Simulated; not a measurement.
# Br4Be2, PBE: a self-consistent calculation at fixed positions

Program: an electronic-structure code (development build), plane waves with its own PAW datasets. The cell is strained, with displaced atoms. It was generated, and needn't be a real material.

## Input

Lengths are in Å, energies in eV and positions fractional. Keys for the starting density, mixing and convergence are left out.

```yaml
crystal:
  lattice:
    - [0.052059, 0.082085, 5.514542]
    - [5.530707, -0.215144, 0.052303]
    - [2.538339, 4.969295, -2.654077]
  atoms:
    - { symbol: Br, position: [0.096253, 0.148666, 0.218444] }
    - { symbol: Br, position: [0.880006, 0.869111, 0.77678] }
    - { symbol: Br, position: [0.401998, 0.339408, 0.785665] }
    - { symbol: Br, position: [0.639531, 0.645157, 0.256708] }
    - { symbol: Be, position: [0.228894, 0.005336, 0.992261] }
    - { symbol: Be, position: [0.689788, 0.012674, 0.979485] }
kpoints:
  mp_grid: { grid: [4, 4, 4], shift: [0.5, 0.0, 0.0] }
magnetization:
  spin_polarized: false
scf:
  occupations: { method: fermi_dirac }
  lower_state_search: "off"
hamiltonian:
  pseudopotentials: { kind: paw }
  xc: pbe
basis:
  ecutwfc: 420
```

## Result

- Free energy: -11323.6935 eV per cell, -1887.2823 eV per atom (its zero depends on the PAW datasets)
- Energy extrapolated to zero smearing: -11323.6935 eV per cell
- Valence electrons: 32
- k-points at the start of the run: 32
- Spin: not polarised

Electrons near each atom are the smooth valence density's integral over a sphere (radii in Å: Br 1.40, Be 1.31). The spheres may overlap, only waves up to 11 Å⁻¹ are summed, and the values aren't ionic charges.

| Atom | Electrons |
|---|---|
| Br 1 | 6.13 |
| Br 2 | 6.15 |
| Br 3 | 6.21 |
| Br 4 | 6.09 |
| Be 5 | 1.94 |
| Be 6 | 2.23 |

Long-wave Fourier components of the smooth valence density, as its integral over the cell times exp(-iG·r), in electrons:

| h k l | d, Å | Re | Im |
|---|---|---|---|
| 0 0 1 | 5.104 | 5.21 | -0.01 |
| 0 1 0 | 5.021 | 3.02 | -0.78 |
| 1 0 0 | 4.914 | 0.26 | 1.51 |
| 1 0 -1 | 4.788 | 0.03 | 0.41 |
| 0 1 1 | 4.702 | 3.32 | -0.31 |
| 1 1 0 | 3.940 | -1.20 | 0.09 |
| 1 -1 -1 | 3.860 | -1.31 | 0.06 |
| 1 -1 0 | 3.199 | 12.2 | -0.36 |
| 1 1 -1 | 3.171 | 12.3 | 0.35 |
| 1 1 1 | 3.069 | -11.8 | 1.05 |
| 0 1 -1 | 3.004 | 0.79 | -1.46 |
| 1 -1 -2 | 2.971 | -11.1 | -0.98 |
| 1 0 1 | 2.937 | 0.45 | -1.08 |
| 1 0 -2 | 2.856 | 0.44 | 0.32 |

This state isn't known to be the ground state.
